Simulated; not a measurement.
# YbCu2Ga2, a composed functional: a self-consistent calculation at fixed positions

Program: an electronic-structure code (development build), plane waves with its own PAW datasets. The cell is a known structure type with other elements put in, at an estimated volume. It was generated, and needn't be a real material.

## Input

Lengths are in Å, energies in eV and positions fractional. Keys for the starting density, mixing and convergence are left out.

```yaml
crystal:
  lattice:
    - [0.0, 4.02114944, 0.0]
    - [4.02114944, 0.0, 0.0]
    - [2.01057472, 2.01057472, -5.28868568]
  atoms:
    - { symbol: Yb, position: [0.0, 0.0, 0.0], spin: 1.0 }
    - { symbol: Cu, position: [0.75, 0.25, 0.5], spin: 1.0 }
    - { symbol: Cu, position: [0.25, 0.75, 0.5], spin: 1.0 }
    - { symbol: Ga, position: [0.375, 0.375, 0.25] }
    - { symbol: Ga, position: [0.625, 0.625, 0.75] }
kpoints:
  mp_grid: { grid: [3, 3, 2], shift: [0, 0, 0] }
magnetization:
  spin_polarized: true
scf:
  occupations: { method: fermi_dirac, width: 0.0153 }
hamiltonian:
  pseudopotentials: { kind: paw }
  xc:
    exchange: pbe
    correlation: pbe
    exx: { coeff: 0.146, omega: 0.193 }
basis:
  ecutwfc: 420
```

## Result

The hybrid ran on the mesh above. Its free energy and density were then corrected to a 5×5×4 mesh, by adding the change that a PBE run showed between the two meshes.

- Free energy: -34611.3975 eV per cell, -6922.2795 eV per atom (its zero depends on the PAW datasets)
- Valence electrons: 88
- k-points at the start of the run: 8
- Spin: collinear
- Total spin moment of the cell: about 0.1 μB

Electrons near each atom are the smooth valence density's integral over a sphere (radii in Å: Yb 1.40, Cu 1.40, Ga 1.40). The spheres may overlap, only waves up to 11 Å⁻¹ are summed, and the values aren't ionic charges. The spin moments are the program's own, from other spheres that don't overlap.

| Atom | Electrons | Spin moment, μB |
|---|---|---|
| Yb 1 | 22.10 | 0.03 |
| Cu 2 | 18.73 | 0.01 |
| Cu 3 | 18.73 | 0.01 |
| Ga 4 | 12.32 | 0.01 |
| Ga 5 | 12.32 | 0.01 |

Long-wave Fourier components of the smooth valence density, as its integral over the cell times exp(-iG·r), in electrons:

| h k l | d, Å | Re | Im |
|---|---|---|---|
| 0 0 1 | 5.289 | -13.8 | 0.00 |
| 0 1 0 | 3.759 | 4.13 | 0.00 |
| 0 1 1 | 3.759 | 4.13 | 0.00 |
| 1 0 0 | 3.759 | 4.13 | 0.00 |
| 1 0 1 | 3.759 | 4.13 | 0.00 |
| 1 1 1 | 2.843 | 5.15 | 0.00 |
| 1 -1 0 | 2.843 | 5.10 | 0.00 |
| 0 1 2 | 2.651 | 27.2 | 0.00 |
| 0 1 -1 | 2.651 | 27.2 | 0.00 |
| 1 0 2 | 2.651 | 27.2 | 0.00 |
| 1 0 -1 | 2.651 | 27.2 | 0.00 |
| 0 0 2 | 2.644 | 25.7 | 0.00 |
| 1 1 0 | 2.504 | 41.2 | 0.00 |
| 1 1 2 | 2.504 | 41.2 | 0.00 |

This state isn't known to be the ground state.
